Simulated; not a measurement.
# Pb4Mg4Ba2, a composed functional: a self-consistent calculation at fixed positions

Program: an electronic-structure code (development build), plane waves with its own PAW datasets. The cell is a known structure type with other elements put in, at an estimated volume, with no exact symmetry. It was generated, and needn't be a real material.

## Input

Lengths are in Å, energies in eV and positions fractional. Keys for the starting density, mixing and convergence are left out.

```yaml
crystal:
  lattice:
    - [4.97855993, -0.00936966, 0.02520827]
    - [-0.00936966, 4.78311484, -0.04337151]
    - [0.06105519, -0.10504545, 12.21457186]
  atoms:
    - { symbol: Pb, position: [0.988943, 0.521339, 0.868139] }
    - { symbol: Pb, position: [0.493347, 0.987311, 0.130005] }
    - { symbol: Mg, position: [0.990488, 0.009643, 0.00556] }
    - { symbol: Mg, position: [0.506201, 0.494928, 0.000637] }
    - { symbol: Mg, position: [0.994516, 0.498886, 0.622237] }
    - { symbol: Mg, position: [0.512001, 0.006825, 0.371872] }
    - { symbol: Ba, position: [0.984811, 0.492099, 0.252073] }
    - { symbol: Ba, position: [0.493882, 0.992243, 0.744285] }
    - { symbol: Pb, position: [0.012453, 0.992272, 0.49806] }
    - { symbol: Pb, position: [0.489797, 0.499935, 0.500933] }
kpoints:
  mp_grid: { grid: [4, 4, 2], shift: [0.5, 0.0, 0.0] }
magnetization:
  spin_polarized: false
scf:
  occupations: { method: methfessel_paxton, width: 0.066 }
  lower_state_search: "off"
hamiltonian:
  pseudopotentials: { kind: paw }
  xc: { exchange: r2scan, correlation: pbe }
basis:
  ecutwfc: 500
```

## Result

- Free energy: -67314.2324 eV per cell, -6731.4232 eV per atom (its zero depends on the PAW datasets)
- Energy extrapolated to zero smearing: -67314.2318 eV per cell
- Valence electrons: 116
- k-points at the start of the run: 16
- Spin: not polarised

Electrons near each atom are the smooth valence density's integral over a sphere (radii in Å: Pb 1.40, Mg 1.40, Ba 1.40). The spheres may overlap, only waves up to 11 Å⁻¹ are summed, and the values aren't ionic charges.

| Atom | Electrons |
|---|---|
| Pb 1 | 12.20 |
| Pb 2 | 12.24 |
| Mg 3 | 8.88 |
| Mg 4 | 8.88 |
| Mg 5 | 8.97 |
| Mg 6 | 8.96 |
| Ba 7 | 7.35 |
| Ba 8 | 7.35 |
| Pb 9 | 12.18 |
| Pb 10 | 12.18 |

Long-wave Fourier components of the smooth valence density, as its integral over the cell times exp(-iG·r), in electrons:

| h k l | d, Å | Re | Im |
|---|---|---|---|
| 0 0 1 | 12.213 | -3.28 | -0.61 |
| 0 0 2 | 6.106 | 24.9 | -0.89 |
| 1 0 0 | 4.978 | -0.05 | 0.89 |
| 0 1 0 | 4.782 | 0.03 | 1.62 |
| 1 0 1 | 4.626 | -0.01 | 16.9 |
| 1 0 -1 | 4.594 | -0.40 | -13.1 |
| 0 1 -1 | 4.480 | 1.44 | 16.3 |
| 0 1 1 | 4.427 | -1.00 | -15.3 |
| 0 0 3 | 4.071 | -6.85 | -0.72 |
| 1 0 2 | 3.878 | -1.03 | 2.78 |
| 1 0 -2 | 3.840 | 1.69 | -4.44 |
| 0 1 -2 | 3.798 | -0.16 | 3.27 |
| 0 1 2 | 3.733 | -0.64 | -3.94 |
| 1 -1 0 | 3.455 | -8.33 | -1.71 |

This state isn't known to be the ground state.
